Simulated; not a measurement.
# Th2TeN2, PBE: a self-consistent calculation at fixed positions

Program: an electronic-structure code (development build), plane waves with its own PAW datasets. The cell matches entry 2106252 of the Crystallography Open Database, at 1.043 times its volume per atom.

## Input

Lengths are in Å, energies in eV and positions fractional. Keys for the starting density, mixing and convergence are left out.

```yaml
crystal:
  lattice:
    - [0.0, 4.15176, 0.0]
    - [4.15176, 0.0, 0.0]
    - [2.07588, 2.07588, -6.598965]
  atoms:
    - { symbol: Th, position: [0.344, 0.344, 0.312] }
    - { symbol: Th, position: [0.656, 0.656, 0.688] }
    - { symbol: Te, position: [0.0, 0.0, 0.0] }
    - { symbol: "N", position: [0.25, 0.75, 0.5] }
    - { symbol: "N", position: [0.75, 0.25, 0.5] }
kpoints:
  mp_grid: { grid: [5, 5, 3], shift: [0.5, 0.5, 0.5] }
magnetization:
  spin_polarized: false
scf:
  occupations: { method: fermi_dirac }
  lower_state_search: "off"
hamiltonian:
  pseudopotentials: { kind: paw }
  xc: pbe
basis:
  ecutwfc: 420
```

## Result

- Free energy: -34223.9946 eV per cell, -6844.7989 eV per atom (its zero depends on the PAW datasets)
- Energy extrapolated to zero smearing: -34223.9945 eV per cell
- Valence electrons: 50
- k-points at the start of the run: 24
- Spin: not polarised

Electrons near each atom are the smooth valence density's integral over a sphere (radii in Å: Th 1.40, Te 1.40, N 1.02). The spheres may overlap, only waves up to 11 Å⁻¹ are summed, and the values aren't ionic charges.

| Atom | Electrons |
|---|---|
| Th 1 | 8.59 |
| Th 2 | 8.59 |
| Te 3 | 14.18 |
| N 4 | 4.89 |
| N 5 | 4.89 |

Long-wave Fourier components of the smooth valence density, as its integral over the cell times exp(-iG·r), in electrons:

| h k l | d, Å | Re | Im |
|---|---|---|---|
| 0 0 1 | 6.599 | -2.45 | 0.00 |
| 0 1 0 | 3.960 | 4.98 | 0.00 |
| 0 1 1 | 3.960 | 4.98 | 0.00 |
| 1 0 0 | 3.960 | 4.98 | 0.00 |
| 1 0 1 | 3.960 | 4.98 | 0.00 |
| 0 0 2 | 3.300 | 11.3 | 0.00 |
| 0 1 2 | 3.019 | 17.2 | 0.00 |
| 0 1 -1 | 3.019 | 17.2 | 0.00 |
| 1 0 2 | 3.019 | 17.2 | 0.00 |
| 1 0 -1 | 3.019 | 17.2 | 0.00 |
| 1 1 1 | 2.936 | 9.62 | 0.00 |
| 1 -1 0 | 2.936 | 9.62 | 0.00 |
| 1 1 0 | 2.682 | 12.5 | 0.00 |
| 1 1 2 | 2.682 | 12.5 | 0.00 |

This state isn't known to be the ground state.
